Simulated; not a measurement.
# TeCl6, PBE: a self-consistent calculation at fixed positions

Program: an electronic-structure code (development build), plane waves with its own PAW datasets. The system is an isolated atom, molecule or cluster in a periodic box.

## Input

Lengths are in Å, energies in eV and positions fractional. Keys for the starting density, mixing and convergence are left out.

```yaml
crystal:
  lattice:
    - [15.37768, 0.0, 0.0]
    - [0.0, 15.29546, 0.0]
    - [0.0, 0.0, 16.657953]
  atoms:
    - { symbol: Te, position: [0.500734867, 0.499372115, 0.499010557] }
    - { symbol: Cl, position: [0.609428067, 0.614455231, 0.523794103] }
    - { symbol: Cl, position: [0.525422036, 0.511521335, 0.354010155] }
    - { symbol: Cl, position: [0.391764582, 0.385544769, 0.4762256] }
    - { symbol: Cl, position: [0.478742389, 0.485074237, 0.645989845] }
    - { symbol: Cl, position: [0.383483365, 0.610157573, 0.492575485] }
    - { symbol: Cl, position: [0.616516635, 0.389318693, 0.506683882] }
kpoints:
  mp_grid: { grid: [1, 1, 1], shift: [0.0, 0.0, 0.0] }
magnetization:
  spin_polarized: false
scf:
  occupations: { method: fermi_dirac }
  lower_state_search: "off"
hamiltonian:
  pseudopotentials: { kind: paw }
  xc: pbe
basis:
  ecutwfc: 420
```

## Result

- Free energy: -13459.1848 eV per cell, -1922.7407 eV per atom (its zero depends on the PAW datasets)
- Energy extrapolated to zero smearing: -13459.1596 eV per cell
- Valence electrons: 58
- k-points at the start of the run: 1
- Spin: not polarised

Electrons near each atom are the smooth valence density's integral over a sphere (radii in Å: Te 1.40, Cl 1.28). The spheres may overlap, only waves up to 11 Å⁻¹ are summed, and the values aren't ionic charges.

| Atom | Electrons |
|---|---|
| Te 1 | 13.92 |
| Cl 2 | 6.10 |
| Cl 3 | 6.10 |
| Cl 4 | 6.11 |
| Cl 5 | 6.09 |
| Cl 6 | 6.09 |
| Cl 7 | 6.10 |

Long-wave Fourier components of the smooth valence density, as its integral over the cell times exp(-iG·r), in electrons:

| h k l | d, Å | Re | Im |
|---|---|---|---|
| 0 0 1 | 16.658 | -51.1 | -0.12 |
| 1 0 0 | 15.378 | -49.7 | 0.29 |
| 0 1 0 | 15.296 | -49.8 | -0.22 |
| 1 0 1 | 11.299 | 43.1 | -0.12 |
| 1 0 -1 | 11.299 | 43.4 | -0.31 |
| 0 1 1 | 11.267 | 43.3 | 0.28 |
| 0 1 -1 | 11.267 | 43.4 | 0.04 |
| 1 1 0 | 10.845 | 43.4 | -0.03 |
| 1 -1 0 | 10.845 | 43.4 | -0.49 |
| 1 1 1 | 9.088 | -37.8 | -0.10 |
| 1 1 -1 | 9.088 | -37.0 | 0.13 |
| 1 -1 1 | 9.088 | -37.4 | 0.29 |
| 1 -1 -1 | 9.088 | -37.1 | 0.43 |
| 0 0 2 | 8.329 | 36.0 | 0.23 |

This state isn't known to be the ground state.
